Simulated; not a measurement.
# AlSbSe4, a composed functional: a self-consistent calculation at fixed positions

Program: an electronic-structure code (development build), plane waves with its own PAW datasets. The cell is a known structure type with other elements put in, at an estimated volume. It was generated, and needn't be a real material.

## Input

Lengths are in Å, energies in eV and positions fractional. Keys for the starting density, mixing and convergence are left out.

```yaml
crystal:
  lattice:
    - [-3.153582, 3.153582, 4.273425]
    - [3.153582, -3.153582, 4.273425]
    - [3.153582, 3.153582, -4.273425]
  atoms:
    - { symbol: Al, position: [0.0, 0.0, 0.0] }
    - { symbol: Sb, position: [0.25, 0.75, 0.5] }
    - { symbol: Se, position: [0.389, 0.35, 0.503] }
    - { symbol: Se, position: [0.65, 0.153, 0.039] }
    - { symbol: Se, position: [0.847, 0.886, 0.497] }
    - { symbol: Se, position: [0.114, 0.611, 0.961] }
kpoints:
  mp_grid: { grid: [4, 4, 4], shift: [0.5, 0.5, 0.5] }
magnetization:
  spin_polarized: false
scf:
  occupations: { method: gaussian, width: 0.0279 }
  lower_state_search: "off"
hamiltonian:
  pseudopotentials: { kind: paw }
  xc: { exchange: r2scan, correlation: pbe }
basis:
  ecutwfc: 500
```

## Result

- Free energy: -28951.7036 eV per cell, -4825.2839 eV per atom (its zero depends on the PAW datasets)
- Energy extrapolated to zero smearing: -28951.7036 eV per cell
- Valence electrons: 82
- k-points at the start of the run: 12
- Spin: not polarised

Electrons near each atom are the smooth valence density's integral over a sphere (radii in Å: Al 1.40, Sb 1.40, Se 1.40). The spheres may overlap, only waves up to 11 Å⁻¹ are summed, and the values aren't ionic charges.

| Atom | Electrons |
|---|---|
| Al 1 | 2.08 |
| Sb 2 | 12.90 |
| Se 3 | 14.96 |
| Se 4 | 14.96 |
| Se 5 | 14.96 |
| Se 6 | 14.96 |

Long-wave Fourier components of the smooth valence density, as its integral over the cell times exp(-iG·r), in electrons:

| h k l | d, Å | Re | Im |
|---|---|---|---|
| 1 0 -1 | 5.075 | 1.12 | 7.30 |
| 0 1 0 | 5.075 | 1.12 | 7.30 |
| 0 1 -1 | 5.075 | 1.12 | -7.30 |
| 1 0 0 | 5.075 | 1.12 | -7.30 |
| 1 -1 0 | 4.460 | -10.6 | 0.00 |
| 0 0 1 | 4.460 | -10.6 | 0.00 |
| 1 1 -1 | 4.273 | -5.26 | 0.00 |
| 1 -1 -1 | 3.154 | -34.2 | 0.00 |
| 1 -1 1 | 3.154 | -34.2 | 0.00 |
| 0 2 -1 | 3.086 | 9.50 | -43.4 |
| 1 1 0 | 3.086 | 9.50 | 43.4 |
| 1 1 -2 | 3.086 | 9.50 | 43.4 |
| 2 0 -1 | 3.086 | 9.50 | -43.4 |
| 2 -1 0 | 2.679 | -6.44 | 11.5 |

This state isn't known to be the ground state.
